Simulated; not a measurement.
# Bi2Ba2Hg2, PBE: a self-consistent calculation at fixed positions

Program: an electronic-structure code (development build), plane waves with its own PAW datasets. The cell is a known structure type with other elements put in, at an estimated volume. It was generated, and needn't be a real material.

## Input

Lengths are in Å, energies in eV and positions fractional. Keys for the starting density, mixing and convergence are left out.

```yaml
crystal:
  lattice:
    - [2.502581, 4.334594, 0.0]
    - [-2.502581, 4.334594, 0.0]
    - [0.0, 0.0, 9.242321]
  atoms:
    - { symbol: Bi, position: [0.3333, 0.3334, 0.75] }
    - { symbol: Bi, position: [0.6666, 0.6667, 0.25] }
    - { symbol: Ba, position: [0.3333, 0.3334, 0.25] }
    - { symbol: Ba, position: [0.6666, 0.6667, 0.75] }
    - { symbol: Hg, position: [0.0, 0.0, 0.0] }
    - { symbol: Hg, position: [0.0, 0.0, 0.5] }
kpoints:
  mp_grid: { grid: [4, 4, 2], shift: [0.0, 0.0, 0.5] }
magnetization:
  spin_polarized: false
scf:
  occupations: { method: cold, width: 0.0332 }
  lower_state_search: "off"
hamiltonian:
  pseudopotentials: { kind: paw }
  xc: pbe
basis:
  ecutwfc: 420
```

## Result

- Free energy: -64317.9200 eV per cell, -10719.6533 eV per atom (its zero depends on the PAW datasets)
- Energy extrapolated to zero smearing: -64317.9200 eV per cell
- Valence electrons: 90
- k-points at the start of the run: 7
- Spin: not polarised

Electrons near each atom are the smooth valence density's integral over a sphere (radii in Å: Bi 1.40, Ba 1.40, Hg 1.40). The spheres may overlap, only waves up to 11 Å⁻¹ are summed, and the values aren't ionic charges.

| Atom | Electrons |
|---|---|
| Bi 1 | 13.08 |
| Bi 2 | 13.08 |
| Ba 3 | 7.58 |
| Ba 4 | 7.58 |
| Hg 5 | 18.50 |
| Hg 6 | 18.50 |

Long-wave Fourier components of the smooth valence density, as its integral over the cell times exp(-iG·r), in electrons:

| h k l | d, Å | Re | Im |
|---|---|---|---|
| 0 0 2 | 4.621 | -2.42 | 0.00 |
| 0 1 0 | 4.335 | 15.1 | 0.01 |
| 1 0 0 | 4.335 | 15.1 | -0.01 |
| 1 1 0 | 4.335 | 15.1 | 0.00 |
| 0 1 1 | 3.924 | 8.72 | 0.00 |
| 0 1 -1 | 3.924 | -8.72 | 0.00 |
| 1 0 1 | 3.924 | 8.72 | 0.00 |
| 1 0 -1 | 3.924 | -8.72 | 0.00 |
| 1 1 1 | 3.924 | -8.72 | 0.00 |
| 1 1 -1 | 3.924 | 8.72 | 0.00 |
| 0 1 2 | 3.162 | 38.2 | 0.00 |
| 0 1 -2 | 3.162 | 38.2 | 0.00 |
| 1 0 2 | 3.162 | 38.2 | 0.00 |
| 1 0 -2 | 3.162 | 38.2 | 0.00 |

This state isn't known to be the ground state.
